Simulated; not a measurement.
# Ni3Cr3Sb3, RPBE: a self-consistent calculation at fixed positions

Program: an electronic-structure code (development build), plane waves with its own PAW datasets. The cell is a known structure type with other elements put in, at an estimated volume. It was generated, and needn't be a real material.

## Input

Lengths are in Å, energies in eV and positions fractional. Keys for the starting density, mixing and convergence are left out.

```yaml
crystal:
  lattice:
    - [6.346606, 0.0, 0.0]
    - [-3.173303, 5.496325, 0.0]
    - [0.0, 0.0, 3.800475]
  atoms:
    - { symbol: Ni, position: [0.2515, 0.0, 0.0] }
    - { symbol: Ni, position: [0.7485, 0.7485, 0.0] }
    - { symbol: Ni, position: [0.0, 0.2515, 0.0] }
    - { symbol: Cr, position: [0.5729, 0.0, 0.5] }
    - { symbol: Cr, position: [0.4271, 0.4271, 0.5] }
    - { symbol: Cr, position: [0.0, 0.5729, 0.5] }
    - { symbol: Sb, position: [0.0, 0.0, 0.5] }
    - { symbol: Sb, position: [0.3333, 0.6667, 0.0] }
    - { symbol: Sb, position: [0.6667, 0.3333, 0.0] }
kpoints:
  mp_grid: { grid: [4, 4, 5], shift: [0.0, 0.0, 0.0] }
magnetization:
  spin_polarized: false
scf:
  occupations: { method: fermi_dirac }
  lower_state_search: "off"
hamiltonian:
  pseudopotentials: { kind: paw }
  xc: rpbe
basis:
  ecutwfc: 420
```

## Result

- Free energy: -47157.9475 eV per cell, -5239.7719 eV per atom (its zero depends on the PAW datasets)
- Energy extrapolated to zero smearing: -47157.7376 eV per cell
- Valence electrons: 141
- k-points at the start of the run: 21
- Spin: not polarised

Electrons near each atom are the smooth valence density's integral over a sphere (radii in Å: Ni 1.38, Cr 1.40, Sb 1.40). The spheres may overlap, only waves up to 11 Å⁻¹ are summed, and the values aren't ionic charges.

| Atom | Electrons |
|---|---|
| Ni 1 | 18.01 |
| Ni 2 | 18.01 |
| Ni 3 | 18.01 |
| Cr 4 | 13.37 |
| Cr 5 | 13.37 |
| Cr 6 | 13.37 |
| Sb 7 | 13.56 |
| Sb 8 | 13.57 |
| Sb 9 | 13.57 |

Long-wave Fourier components of the smooth valence density, as its integral over the cell times exp(-iG·r), in electrons:

| h k l | d, Å | Re | Im |
|---|---|---|---|
| 0 1 0 | 5.496 | 6.40 | 0.00 |
| 1 0 0 | 5.496 | 6.40 | 0.00 |
| 1 -1 0 | 5.496 | 6.39 | 0.00 |
| 0 0 1 | 3.800 | 23.3 | 0.00 |
| 1 1 0 | 3.173 | 1.98 | -12.0 |
| 1 -2 0 | 3.173 | 1.98 | -12.0 |
| 2 -1 0 | 3.173 | 1.98 | 12.0 |
| 0 1 1 | 3.126 | 2.95 | 0.00 |
| 0 1 -1 | 3.126 | 2.95 | 0.00 |
| 1 0 1 | 3.126 | 2.95 | 0.00 |
| 1 0 -1 | 3.126 | 2.95 | 0.00 |
| 1 -1 1 | 3.126 | 2.94 | 0.00 |
| 1 -1 -1 | 3.126 | 2.94 | 0.00 |
| 0 2 0 | 2.748 | 6.47 | 0.00 |

This state isn't known to be the ground state.
